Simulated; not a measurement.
# VF6Cs2As, a composed functional: a self-consistent calculation at fixed positions

Program: an electronic-structure code (development build), plane waves with its own PAW datasets. The cell is a known structure type with other elements put in, then strained and with its atoms displaced. It was generated, and needn't be a real material.

## Input

Lengths are in Å, energies in eV and positions fractional. Keys for the starting density, mixing and convergence are left out.

```yaml
crystal:
  lattice:
    - [-0.025727, 4.449088, 4.500384]
    - [4.449342, -0.021064, 4.495721]
    - [4.466112, 4.461196, -0.037835]
  atoms:
    - { symbol: V, position: [0.965592, 0.024013, 0.009622] }
    - { symbol: F, position: [0.746819, 0.215133, 0.247242] }
    - { symbol: F, position: [0.236188, 0.786529, 0.211243] }
    - { symbol: F, position: [0.251185, 0.787763, 0.736139] }
    - { symbol: F, position: [0.770769, 0.234682, 0.753964] }
    - { symbol: F, position: [0.194271, 0.265827, 0.749428] }
    - { symbol: F, position: [0.780669, 0.804539, 0.210051] }
    - { symbol: Cs, position: [0.269262, 0.209421, 0.245227] }
    - { symbol: Cs, position: [0.733543, 0.762313, 0.760798] }
    - { symbol: As, position: [0.481195, 0.519614, 0.501892] }
kpoints:
  mp_grid: { grid: [2, 2, 2], shift: [0, 0, 0] }
magnetization:
  spin_polarized: false
scf:
  occupations: { method: fermi_dirac }
hamiltonian:
  pseudopotentials: { kind: paw }
  xc:
    exchange: pbe
    correlation: pbe
    exx: [{ coeff: 0.249, omega: 0.582 }, { coeff: 0.039 }]
basis:
  ecutwfc: 420
```

## Result

The hybrid ran on the mesh above. Its free energy and density were then corrected to a 4×4×4 mesh, by adding the change that a PBE run showed between the two meshes.

- Free energy: -23971.1432 eV per cell, -2397.1143 eV per atom (its zero depends on the PAW datasets)
- Valence electrons: 88
- k-points at the start of the run: 8
- Spin: not polarised

Electrons near each atom are the smooth valence density's integral over a sphere (radii in Å: V 1.40, F 0.96, Cs 1.40, As 1.40). The spheres may overlap, only waves up to 11 Å⁻¹ are summed, and the values aren't ionic charges.

| Atom | Electrons |
|---|---|
| V 1 | 12.48 |
| F 2 | 6.74 |
| F 3 | 6.70 |
| F 4 | 6.69 |
| F 5 | 6.72 |
| F 6 | 6.71 |
| F 7 | 6.76 |
| Cs 8 | 6.71 |
| Cs 9 | 6.70 |
| As 10 | 13.42 |

Long-wave Fourier components of the smooth valence density, as its integral over the cell times exp(-iG·r), in electrons:

| h k l | d, Å | Re | Im |
|---|---|---|---|
| 0 0 1 | 5.203 | 1.48 | -0.10 |
| 1 0 0 | 5.185 | 1.24 | 1.00 |
| 0 1 0 | 5.178 | 6.56 | -0.43 |
| 1 1 1 | 5.146 | 3.96 | 0.26 |
| 1 1 0 | 4.517 | 24.9 | 0.23 |
| 0 1 1 | 4.470 | 24.5 | -5.65 |
| 1 0 1 | 4.466 | 24.2 | 5.38 |
| 1 0 -1 | 3.192 | 14.4 | 3.26 |
| 0 1 -1 | 3.187 | 15.1 | 3.81 |
| 2 1 1 | 3.164 | 15.2 | 3.22 |
| 1 -1 0 | 3.163 | 13.0 | 7.56 |
| 1 2 1 | 3.162 | 15.7 | -0.22 |
| 1 1 2 | 3.156 | 14.3 | -1.81 |
| 1 1 -1 | 2.730 | -7.09 | 2.17 |

This state isn't known to be the ground state.
